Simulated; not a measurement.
# Tl2Br2, r2SCAN: a self-consistent calculation at fixed positions

Program: an electronic-structure code (development build), plane waves with its own PAW datasets. The cell is disordered. It was generated, and needn't be a real material.

## Input

Lengths are in Å, energies in eV and positions fractional. Keys for the starting density, mixing and convergence are left out.

```yaml
crystal:
  lattice:
    - [5.365066, -0.760505, -0.396846]
    - [-0.678256, 4.643227, 0.009178]
    - [-0.331984, -1.167434, 5.239772]
  atoms:
    - { symbol: Tl, position: [0.541183, 0.531605, 0.536728] }
    - { symbol: Tl, position: [0.1328, 0.503184, 0.006957] }
    - { symbol: Br, position: [0.737608, 0.915441, 0.1259] }
    - { symbol: Br, position: [0.134847, 0.90907, 0.571567] }
kpoints:
  mp_grid: { grid: [4, 4, 4], shift: [0.0, 0.5, 0.0] }
magnetization:
  spin_polarized: false
scf:
  occupations: { method: cold, width: 0.0606 }
  lower_state_search: "off"
hamiltonian:
  pseudopotentials: { kind: paw }
  xc: r2scan
basis:
  ecutwfc: 500
```

## Result

- Free energy: -28505.9841 eV per cell, -7126.4960 eV per atom (its zero depends on the PAW datasets)
- Energy extrapolated to zero smearing: -28505.9841 eV per cell
- Valence electrons: 40
- k-points at the start of the run: 32
- Spin: not polarised

Electrons near each atom are the smooth valence density's integral over a sphere (radii in Å: Tl 1.40, Br 1.40). The spheres may overlap, only waves up to 11 Å⁻¹ are summed, and the values aren't ionic charges.

| Atom | Electrons |
|---|---|
| Tl 1 | 11.17 |
| Tl 2 | 11.16 |
| Br 3 | 6.09 |
| Br 4 | 6.11 |

Long-wave Fourier components of the smooth valence density, as the integral over the cell of the density times exp(-iG·r), in electrons:

| h k l | d, Å | Re | Im |
|---|---|---|---|
| 0 0 1 | 5.189 | -0.76 | 0.42 |
| 1 0 0 | 5.138 | 0.06 | -3.62 |
| 0 1 0 | 4.367 | -10.4 | 6.96 |
| 1 0 -1 | 4.006 | 7.68 | -2.03 |
| 1 -1 0 | 3.995 | 5.28 | 5.49 |
| 0 1 -1 | 3.833 | -1.10 | 0.54 |
| 1 0 1 | 3.377 | 13.2 | -3.53 |
| 1 -1 1 | 3.315 | -8.04 | 12.4 |
| 1 -1 -1 | 3.035 | -14.6 | 8.95 |
| 0 1 1 | 3.001 | -0.67 | -3.46 |
| 1 1 0 | 2.912 | 2.65 | 3.59 |
| 1 1 -1 | 2.876 | -16.3 | 6.27 |
| 0 0 2 | 2.595 | 12.4 | -6.78 |
| 2 -1 0 | 2.594 | -8.34 | 6.89 |

This state isn't known to be the ground state.
